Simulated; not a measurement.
# Ag6Lu2, a composed functional: a self-consistent calculation at fixed positions

Program: an electronic-structure code (development build), plane waves with its own PAW datasets. The cell is a known structure type with other elements put in, at an estimated volume. It was generated, and needn't be a real material.

## Input

Lengths are in Å, energies in eV and positions fractional. Keys for the starting density, mixing and convergence are left out.

```yaml
crystal:
  lattice:
    - [3.397312, 5.004135, 0.0]
    - [3.397312, -5.004135, 0.0]
    - [0.0, 0.0, -4.540217]
  atoms:
    - { symbol: Ag, position: [0.3079, 0.1179, 0.75] }
    - { symbol: Ag, position: [0.6921, 0.8821, 0.25] }
    - { symbol: Ag, position: [0.1179, 0.3079, 0.25] }
    - { symbol: Ag, position: [0.8821, 0.6921, 0.75] }
    - { symbol: Lu, position: [0.3679, 0.6321, 0.75] }
    - { symbol: Lu, position: [0.6321, 0.3679, 0.25] }
    - { symbol: Ag, position: [0.8249, 0.1751, 0.75] }
    - { symbol: Ag, position: [0.1751, 0.8249, 0.25] }
kpoints:
  mp_grid: { grid: [3, 3, 4], shift: [0.0, 0.0, 0.0] }
magnetization:
  spin_polarized: false
scf:
  occupations: { method: tetrahedron }
  lower_state_search: "off"
hamiltonian:
  pseudopotentials: { kind: paw }
  xc: { exchange: { pbe: 0.38, slater: 0.62 }, correlation: vwn5 }
basis:
  ecutwfc: 420
```

## Result

- Free energy: -74408.7538 eV per cell, -9301.0942 eV per atom (its zero depends on the PAW datasets)
- Valence electrons: 164
- k-points at the start of the run: 12
- Spin: not polarised

Electrons near each atom are the smooth valence density's integral over a sphere (radii in Å: Ag 1.40, Lu 1.40). The spheres may overlap, only waves up to 11 Å⁻¹ are summed, and the values aren't ionic charges.

| Atom | Electrons |
|---|---|
| Ag 1 | 18.19 |
| Ag 2 | 18.19 |
| Ag 3 | 18.19 |
| Ag 4 | 18.19 |
| Lu 5 | 22.86 |
| Lu 6 | 22.86 |
| Ag 7 | 18.16 |
| Ag 8 | 18.16 |

Long-wave Fourier components of the smooth valence density, as its integral over the cell times exp(-iG·r), in electrons:

| h k l | d, Å | Re | Im |
|---|---|---|---|
| 0 1 0 | 5.622 | -1.66 | 0.00 |
| 1 0 0 | 5.622 | -1.66 | 0.00 |
| 1 -1 0 | 5.004 | 0.99 | 0.00 |
| 0 1 1 | 3.532 | -9.76 | 0.00 |
| 0 1 -1 | 3.532 | 9.76 | 0.00 |
| 1 0 1 | 3.532 | 9.76 | 0.00 |
| 1 0 -1 | 3.532 | -9.76 | 0.00 |
| 1 1 0 | 3.397 | 15.1 | 0.00 |
| 1 -1 1 | 3.362 | -7.60 | 0.00 |
| 1 -1 -1 | 3.362 | 7.60 | 0.00 |
| 1 -2 0 | 2.995 | -0.17 | 0.00 |
| 2 -1 0 | 2.995 | -0.17 | 0.00 |
| 0 2 0 | 2.811 | -32.9 | 0.00 |
| 2 0 0 | 2.811 | -32.9 | 0.00 |

This state isn't known to be the ground state.
